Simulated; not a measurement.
# NbCr3, r2SCAN: a self-consistent calculation at fixed positions

Program: an electronic-structure code (development build), plane waves with its own PAW datasets. The cell is a known structure type with other elements put in, at an estimated volume. It was generated, and needn't be a real material.

## Input

Lengths are in Å, energies in eV and positions fractional. Keys for the starting density, mixing and convergence are left out.

```yaml
crystal:
  lattice:
    - [3.80119665, 0.0, 0.0]
    - [0.0, 3.80119665, 0.0]
    - [0.0, 0.0, 3.80119665]
  atoms:
    - { symbol: Nb, position: [0.0, 0.0, 0.0] }
    - { symbol: Cr, position: [0.0, 0.5, 0.5] }
    - { symbol: Cr, position: [0.5, 0.0, 0.5] }
    - { symbol: Cr, position: [0.5, 0.5, 0.0] }
kpoints:
  mp_grid: { grid: [5, 5, 5], shift: [0.0, 0.0, 0.0] }
magnetization:
  spin_polarized: false
scf:
  occupations: { method: cold, width: 0.0118 }
  lower_state_search: "off"
hamiltonian:
  pseudopotentials: { kind: paw }
  xc: r2scan
basis:
  ecutwfc: 500
```

## Result

- Free energy: -14708.7065 eV per cell, -3677.1766 eV per atom (its zero depends on the PAW datasets)
- Energy extrapolated to zero smearing: -14708.7067 eV per cell
- Valence electrons: 55
- k-points at the start of the run: 10
- Spin: not polarised

Electrons near each atom are the smooth valence density's integral over a sphere (radii in Å: Nb 1.40, Cr 1.40). The spheres may overlap, only waves up to 11 Å⁻¹ are summed, and the values aren't ionic charges.

| Atom | Electrons |
|---|---|
| Nb 1 | 11.66 |
| Cr 2 | 13.67 |
| Cr 3 | 13.67 |
| Cr 4 | 13.67 |

Long-wave Fourier components of the smooth valence density, as its integral over the cell times exp(-iG·r), in electrons:

| h k l | d, Å | Re | Im |
|---|---|---|---|
| 0 0 1 | 3.801 | -2.26 | 0.00 |
| 0 1 0 | 3.801 | -2.26 | 0.00 |
| 1 0 0 | 3.801 | -2.26 | 0.00 |
| 0 1 1 | 2.688 | -2.71 | 0.00 |
| 0 1 -1 | 2.688 | -2.71 | 0.00 |
| 1 0 1 | 2.688 | -2.71 | 0.00 |
| 1 0 -1 | 2.688 | -2.71 | 0.00 |
| 1 1 0 | 2.688 | -2.71 | 0.00 |
| 1 -1 0 | 2.688 | -2.71 | 0.00 |
| 1 1 1 | 2.195 | 26.0 | 0.00 |
| 1 1 -1 | 2.195 | 26.0 | 0.00 |
| 1 -1 1 | 2.195 | 26.0 | 0.00 |
| 1 -1 -1 | 2.195 | 26.0 | 0.00 |
| 0 0 2 | 1.901 | 21.8 | 0.00 |

This state isn't known to be the ground state.
